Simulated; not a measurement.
# Cu2Al2S4, LDA with spin-orbit coupling: a self-consistent calculation at fixed positions

Program: an electronic-structure code (development build), plane waves with its own PAW datasets. The cell is strained, with displaced atoms. It was generated, and needn't be a real material.

## Input

Lengths are in Å, energies in eV and positions fractional. Keys for the starting density, mixing and convergence are left out.

```yaml
crystal:
  lattice:
    - [0.063485, 5.225624, -0.09831]
    - [5.21405, 0.063485, -0.088162]
    - [2.725085, 2.740807, -5.388548]
  atoms:
    - { symbol: Cu, position: [0.972069, 0.046019, 0.995176], spin: 1, spin_axis: [0.41094, 0.41331, -0.81259] }
    - { symbol: Cu, position: [0.772001, 0.235153, 0.497272], spin: 1, spin_axis: [0.41094, 0.41331, -0.81259] }
    - { symbol: Al, position: [0.529207, 0.511249, 0.004036] }
    - { symbol: Al, position: [0.279664, 0.810751, 0.479073] }
    - { symbol: S, position: [0.319392, 0.375871, 0.760493] }
    - { symbol: S, position: [0.588554, 0.126145, 0.24511] }
    - { symbol: S, position: [0.865092, 0.844499, 0.739314] }
    - { symbol: S, position: [0.103215, 0.699684, 0.210381] }
kpoints:
  mp_grid: { grid: [4, 4, 4], shift: [0.0, 0.5, 0.5] }
magnetization:
  noncollinear: true
  spin_orbit: true
scf:
  occupations: { method: fermi_dirac }
hamiltonian:
  pseudopotentials: { kind: paw_fr }
  xc: lda
basis:
  ecutwfc: 420
```

## Result

- Free energy: -17619.1451 eV per cell, -2202.3931 eV per atom (its zero depends on the PAW datasets)
- Energy extrapolated to zero smearing: -17619.1450 eV per cell
- Valence electrons: 68
- k-points at the start of the run: 64
- Spin: spinor wavefunctions, with every site's spin moment under 0.01 μB

Electrons near each atom are the smooth valence density's integral over a sphere (radii in Å: Cu 1.40, Al 1.40, S 1.32). The spheres may overlap, only waves up to 11 Å⁻¹ are summed, and the values aren't ionic charges.

| Atom | Electrons |
|---|---|
| Cu 1 | 19.33 |
| Cu 2 | 18.55 |
| Al 3 | 2.67 |
| Al 4 | 2.98 |
| S 5 | 5.58 |
| S 6 | 5.90 |
| S 7 | 5.72 |
| S 8 | 5.48 |

Long-wave Fourier components of the smooth valence density, as the integral over the cell of the density times exp(-iG·r), in electrons:

| h k l | d, Å | Re | Im |
|---|---|---|---|
| 0 0 1 | 5.290 | 1.25 | 0.15 |
| 1 0 1 | 4.752 | 14.0 | -11.3 |
| 0 1 1 | 4.736 | 12.4 | 9.25 |
| 1 0 0 | 4.617 | 18.0 | 17.4 |
| 0 1 0 | 4.616 | 17.7 | -18.5 |
| 1 1 1 | 3.732 | 0.14 | -2.24 |
| 1 -1 0 | 3.646 | -0.86 | 8.33 |
| 1 1 2 | 3.123 | 33.7 | -12.2 |
| 1 -1 1 | 3.006 | 24.6 | 13.5 |
| 1 -1 -1 | 2.998 | 30.3 | -7.56 |
| 1 1 0 | 2.981 | 28.3 | 7.37 |
| 1 0 2 | 2.973 | 14.9 | 16.7 |
| 0 1 2 | 2.966 | 16.4 | -17.9 |
| 0 1 -1 | 2.878 | 11.5 | 11.2 |

This state isn't known to be the ground state.
